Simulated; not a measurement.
# Dy2H4Be2Te2, r2SCAN: a self-consistent calculation at fixed positions

Program: an electronic-structure code (development build), plane waves with its own PAW datasets. The cell is a stack of two films. It was generated, and needn't be a real material.

## Input

Lengths are in Å, energies in eV and positions fractional. Keys for the starting density, mixing and convergence are left out.

```yaml
crystal:
  lattice:
    - [3.808209, 0.020598, -0.059045]
    - [1.921943, 3.256908, -0.053859]
    - [-0.198776, -0.094603, 12.943394]
  atoms:
    - { symbol: Dy, position: [0.396584, 0.87541, 0.018879] }
    - { symbol: Dy, position: [0.699778, 0.26195, 0.237195] }
    - { symbol: H, position: [0.752938, 0.156897, 0.086479] }
    - { symbol: H, position: [0.036258, 0.557741, 0.318071] }
    - { symbol: H, position: [0.370106, 0.905972, 0.203125] }
    - { symbol: H, position: [0.631122, 0.266138, 0.418683] }
    - { symbol: Be, position: [0.669206, 0.857014, 0.567413] }
    - { symbol: Be, position: [0.959447, 0.28128, 0.831756] }
    - { symbol: Te, position: [0.891203, 0.263121, 0.615115] }
    - { symbol: Te, position: [0.275817, 0.594052, 0.890603] }
kpoints:
  mp_grid: { grid: [6, 6, 2], shift: [0.0, 0.5, 0.5] }
magnetization:
  spin_polarized: false
scf:
  occupations: { method: fermi_dirac }
  lower_state_search: standard
hamiltonian:
  pseudopotentials: { kind: paw }
  xc: r2scan
basis:
  ecutwfc: 500
```

## Result

- Free energy: -35462.5979 eV per cell, -3546.2598 eV per atom (its zero depends on the PAW datasets)
- Energy extrapolated to zero smearing: -35462.3278 eV per cell
- Valence electrons: 80
- k-points at the start of the run: 36
- Spin: not polarised

Electrons near each atom are the smooth valence density's integral over a sphere (radii in Å: Dy 1.40, H 0.66, Be 1.31, Te 1.40). The spheres may overlap, only waves up to 11 Å⁻¹ are summed, and the values aren't ionic charges.

| Atom | Electrons |
|---|---|
| Dy 1 | 18.61 |
| Dy 2 | 17.82 |
| H 3 | 0.71 |
| H 4 | 0.62 |
| H 5 | 0.71 |
| H 6 | 0.57 |
| Be 7 | 2.19 |
| Be 8 | 2.15 |
| Te 9 | 14.43 |
| Te 10 | 15.06 |

Long-wave Fourier components of the smooth valence density, as its integral over the cell times exp(-iG·r), in electrons:

| h k l | d, Å | Re | Im |
|---|---|---|---|
| 0 0 1 | 12.938 | 20.2 | -2.04 |
| 0 0 2 | 6.469 | 4.02 | -6.77 |
| 0 0 3 | 4.313 | 10.8 | 30.1 |
| 1 1 0 | 3.299 | 23.8 | -11.1 |
| 1 0 0 | 3.269 | -8.51 | 2.15 |
| 0 1 0 | 3.246 | -0.28 | -9.10 |
| 0 0 4 | 3.234 | 4.35 | -1.48 |
| 1 1 -1 | 3.223 | -1.96 | 2.70 |
| 1 0 -1 | 3.184 | -30.4 | -29.4 |
| 1 1 1 | 3.171 | 4.27 | -6.57 |
| 0 1 -1 | 3.159 | 12.5 | 25.2 |
| 1 0 1 | 3.155 | -3.96 | -9.70 |
| 0 1 1 | 3.138 | -4.58 | 13.3 |
| 1 1 -2 | 2.980 | 6.19 | -13.1 |

This state isn't known to be the ground state.
